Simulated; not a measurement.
# CaTiO3, a composed functional: a self-consistent calculation at fixed positions

Program: an electronic-structure code (development build), plane waves with its own PAW datasets. The cell matches entry 1011210 of the Crystallography Open Database, at 0.974 times its volume per atom.

## Input

Lengths are in Å, energies in eV and positions fractional. Keys for the starting density, mixing and convergence are left out.

```yaml
crystal:
  lattice:
    - [2.62745369, 2.65916947, 0.0]
    - [2.62745369, -2.65916947, 0.0]
    - [0.0, 0.0, -3.74345251]
  atoms:
    - { symbol: Ca, position: [0.5, 0.5, 0.0] }
    - { symbol: Ti, position: [0.0, 0.0, 0.5], spin: 1.0 }
    - { symbol: O, position: [0.0, 0.0, 0.0] }
    - { symbol: O, position: [0.5, 0.0, 0.5] }
    - { symbol: O, position: [0.0, 0.5, 0.5] }
kpoints:
  mp_grid: { grid: [3, 3, 3], shift: [0, 0, 0] }
magnetization:
  spin_polarized: true
scf:
  occupations: { method: gaussian, width: 0.0154 }
hamiltonian:
  pseudopotentials: { kind: paw }
  xc:
    exchange: hjs_pbesol
    correlation: pbesol
    exx: { coeff: 0.259, omega: 0.25 }
basis:
  ecutwfc: 420
```

## Result

The hybrid ran on the mesh above. Its free energy and density were then corrected to a 5×5×5 mesh, by adding the change that a PBEsol run showed between the two meshes.

- Free energy: -5979.2932 eV per cell, -1195.8586 eV per atom (its zero depends on the PAW datasets)
- Valence electrons: 40
- k-points at the start of the run: 8
- Spin: collinear, with every site's spin moment under 0.01 μB

Electrons near each atom are the smooth valence density's integral over a sphere (radii in Å: Ca 1.40, Ti 1.40, O 0.95). The spheres may overlap, only waves up to 11 Å⁻¹ are summed, and the values aren't ionic charges.

| Atom | Electrons |
|---|---|
| Ca 1 | 8.40 |
| Ti 2 | 12.92 |
| O 3 | 5.85 |
| O 4 | 5.85 |
| O 5 | 5.85 |

Long-wave Fourier components of the smooth valence density, as the integral over the cell of the density times exp(-iG·r), in electrons:

| h k l | d, Å | Re | Im |
|---|---|---|---|
| 0 0 1 | 3.744 | -6.80 | 0.00 |
| 0 1 0 | 3.738 | 6.80 | 0.00 |
| 1 0 0 | 3.738 | 6.80 | 0.00 |
| 1 -1 0 | 2.659 | 7.27 | 0.00 |
| 0 1 1 | 2.645 | -7.23 | 0.00 |
| 0 1 -1 | 2.645 | -7.23 | 0.00 |
| 1 0 1 | 2.645 | -7.23 | 0.00 |
| 1 0 -1 | 2.645 | -7.23 | 0.00 |
| 1 1 0 | 2.627 | 7.18 | 0.00 |
| 1 -1 1 | 2.168 | 8.99 | 0.00 |
| 1 -1 -1 | 2.168 | 8.99 | 0.00 |
| 1 1 1 | 2.151 | 8.89 | 0.00 |
| 1 1 -1 | 2.151 | 8.89 | 0.00 |
| 0 0 2 | 1.872 | 15.8 | 0.00 |

This state isn't known to be the ground state. A hybrid can settle in a wrong state on a partly filled d or f shell, so these values are doubtful.
